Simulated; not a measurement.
# Ca4Cd2Ga4, RPBE: a self-consistent calculation at fixed positions

Program: an electronic-structure code (development build), plane waves with its own PAW datasets. The cell is a known structure type with other elements put in, then strained and with its atoms displaced. It was generated, and needn't be a real material.

## Input

Lengths are in Å, energies in eV and positions fractional. Keys for the starting density, mixing and convergence are left out.

```yaml
crystal:
  lattice:
    - [4.246315, 0.008737, 0.011299]
    - [2.106417, -8.204443, 0.031328]
    - [-0.018974, 0.022505, -7.163804]
  atoms:
    - { symbol: Ca, position: [0.317701, 0.378513, 0.416745] }
    - { symbol: Ca, position: [0.688073, 0.611586, 0.940751] }
    - { symbol: Ca, position: [0.467334, 0.049134, 0.776757] }
    - { symbol: Ca, position: [0.478525, 0.95404, 0.272751] }
    - { symbol: Cd, position: [0.08987, 0.799371, 0.614498] }
    - { symbol: Cd, position: [0.920279, 0.168517, 0.130203] }
    - { symbol: Ga, position: [0.990642, 0.904932, 0.953659] }
    - { symbol: Ga, position: [0.957643, 0.143136, 0.483485] }
    - { symbol: Ga, position: [0.307459, 0.343378, 0.959436] }
    - { symbol: Ga, position: [0.671499, 0.634011, 0.520635] }
kpoints:
  mp_grid: { grid: [5, 3, 3], shift: [0.5, 0.0, 0.5] }
magnetization:
  spin_polarized: false
scf:
  occupations: { method: fermi_dirac }
  lower_state_search: "off"
hamiltonian:
  pseudopotentials: { kind: paw }
  xc: rpbe
basis:
  ecutwfc: 420
```

## Result

- Free energy: -38964.6956 eV per cell, -3896.4696 eV per atom (its zero depends on the PAW datasets)
- Energy extrapolated to zero smearing: -38964.5680 eV per cell
- Valence electrons: 132
- k-points at the start of the run: 23
- Spin: not polarised

Electrons near each atom are the smooth valence density's integral over a sphere (radii in Å: Ca 1.40, Cd 1.40, Ga 1.40). The spheres may overlap, only waves up to 11 Å⁻¹ are summed, and the values aren't ionic charges.

| Atom | Electrons |
|---|---|
| Ca 1 | 8.45 |
| Ca 2 | 8.41 |
| Ca 3 | 8.64 |
| Ca 4 | 8.54 |
| Cd 5 | 18.95 |
| Cd 6 | 19.00 |
| Ga 7 | 12.20 |
| Ga 8 | 12.08 |
| Ga 9 | 11.89 |
| Ga 10 | 11.98 |

Long-wave Fourier components of the smooth valence density, as its integral over the cell times exp(-iG·r), in electrons:

| h k l | d, Å | Re | Im |
|---|---|---|---|
| 0 1 0 | 8.209 | 21.7 | -2.88 |
| 0 0 1 | 7.164 | -1.24 | 4.33 |
| 0 1 -1 | 5.414 | 28.3 | -13.9 |
| 0 1 1 | 5.381 | -18.7 | -19.3 |
| 1 0 0 | 4.115 | 20.2 | -0.37 |
| 1 1 0 | 4.107 | 15.0 | -1.57 |
| 0 2 0 | 4.104 | -11.9 | -5.71 |
| 0 0 2 | 3.582 | 33.0 | -6.12 |
| 1 0 -1 | 3.574 | -6.59 | 2.10 |
| 1 1 -1 | 3.573 | 10.4 | 8.09 |
| 0 2 -1 | 3.571 | 15.1 | 11.5 |
| 1 0 1 | 3.563 | 7.73 | 1.29 |
| 1 1 1 | 3.553 | -16.1 | 3.41 |
| 0 2 1 | 3.552 | 0.58 | 7.35 |

This state isn't known to be the ground state.
